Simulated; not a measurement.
# Yb4Si12, PBE: a self-consistent calculation at fixed positions

Program: an electronic-structure code (development build), plane waves with its own PAW datasets. The cell matches entry 8103186 of the Crystallography Open Database, at 1.009 times its volume per atom.

## Input

Lengths are in Å, energies in eV and positions fractional. Keys for the starting density, mixing and convergence are left out.

```yaml
crystal:
  lattice:
    - [0.0, 7.187016, 0.0]
    - [7.187016, 0.0, 0.0]
    - [3.593508, 3.593508, -5.344902]
  atoms:
    - { symbol: Yb, position: [0.16973, 0.16973, 0.66054] }
    - { symbol: Yb, position: [0.83027, 0.83027, 0.33946] }
    - { symbol: Yb, position: [0.75, 0.25, 0.5] }
    - { symbol: Yb, position: [0.25, 0.75, 0.5] }
    - { symbol: Si, position: [0.42933, 0.42933, 0.77082] }
    - { symbol: Si, position: [0.42933, 0.79985, 0.77082] }
    - { symbol: Si, position: [0.79985, 0.79985, 0.77082] }
    - { symbol: Si, position: [0.79985, 0.42933, 0.77082] }
    - { symbol: Si, position: [0.57067, 0.20015, 0.22918] }
    - { symbol: Si, position: [0.57067, 0.57067, 0.22918] }
    - { symbol: Si, position: [0.20015, 0.57067, 0.22918] }
    - { symbol: Si, position: [0.20015, 0.20015, 0.22918] }
    - { symbol: Si, position: [0.0, 0.3289, 0.0] }
    - { symbol: Si, position: [0.3289, 0.0, 0.0] }
    - { symbol: Si, position: [0.0, 0.6711, 0.0] }
    - { symbol: Si, position: [0.6711, 0.0, 0.0] }
kpoints:
  mp_grid: { grid: [3, 3, 4], shift: [0.5, 0.5, 0.5] }
magnetization:
  spin_polarized: false
scf:
  occupations: { method: fermi_dirac }
  lower_state_search: "off"
hamiltonian:
  pseudopotentials: { kind: paw }
  xc: pbe
basis:
  ecutwfc: 420
```

## Result

- Free energy: -62814.7984 eV per cell, -3925.9249 eV per atom (its zero depends on the PAW datasets)
- Energy extrapolated to zero smearing: -62814.6373 eV per cell
- Valence electrons: 144
- k-points at the start of the run: 12
- Spin: not polarised

Electrons near each atom are the smooth valence density's integral over a sphere (radii in Å: Yb 1.40, Si 1.40). The spheres may overlap, only waves up to 11 Å⁻¹ are summed, and the values aren't ionic charges.

| Atom | Electrons |
|---|---|
| Yb 1 | 22.15 |
| Yb 2 | 22.15 |
| Yb 3 | 22.22 |
| Yb 4 | 22.22 |
| Si 5 | 3.41 |
| Si 6 | 3.41 |
| Si 7 | 3.41 |
| Si 8 | 3.41 |
| Si 9 | 3.41 |
| Si 10 | 3.41 |
| Si 11 | 3.41 |
| Si 12 | 3.41 |
| Si 13 | 3.52 |
| Si 14 | 3.52 |
| Si 15 | 3.52 |
| Si 16 | 3.52 |

Long-wave Fourier components of the smooth valence density, as its integral over the cell times exp(-iG·r), in electrons:

| h k l | d, Å | Re | Im |
|---|---|---|---|
| 0 1 0 | 5.964 | 16.8 | 0.00 |
| 0 1 1 | 5.964 | 16.8 | 0.00 |
| 1 0 0 | 5.964 | 16.8 | 0.00 |
| 1 0 1 | 5.964 | 16.8 | 0.00 |
| 0 0 1 | 5.345 | -50.2 | 0.00 |
| 1 1 1 | 5.082 | -1.73 | 0.00 |
| 1 -1 0 | 5.082 | -1.74 | 0.00 |
| 1 1 0 | 3.683 | 14.1 | 0.00 |
| 1 1 2 | 3.683 | 14.1 | 0.00 |
| 1 -1 1 | 3.683 | 14.1 | 0.00 |
| 1 -1 -1 | 3.683 | 14.1 | 0.00 |
| 0 2 1 | 3.594 | 64.9 | 0.00 |
| 2 0 1 | 3.594 | 64.9 | 0.00 |
| 0 1 2 | 3.192 | -30.4 | 0.00 |

This state isn't known to be the ground state.
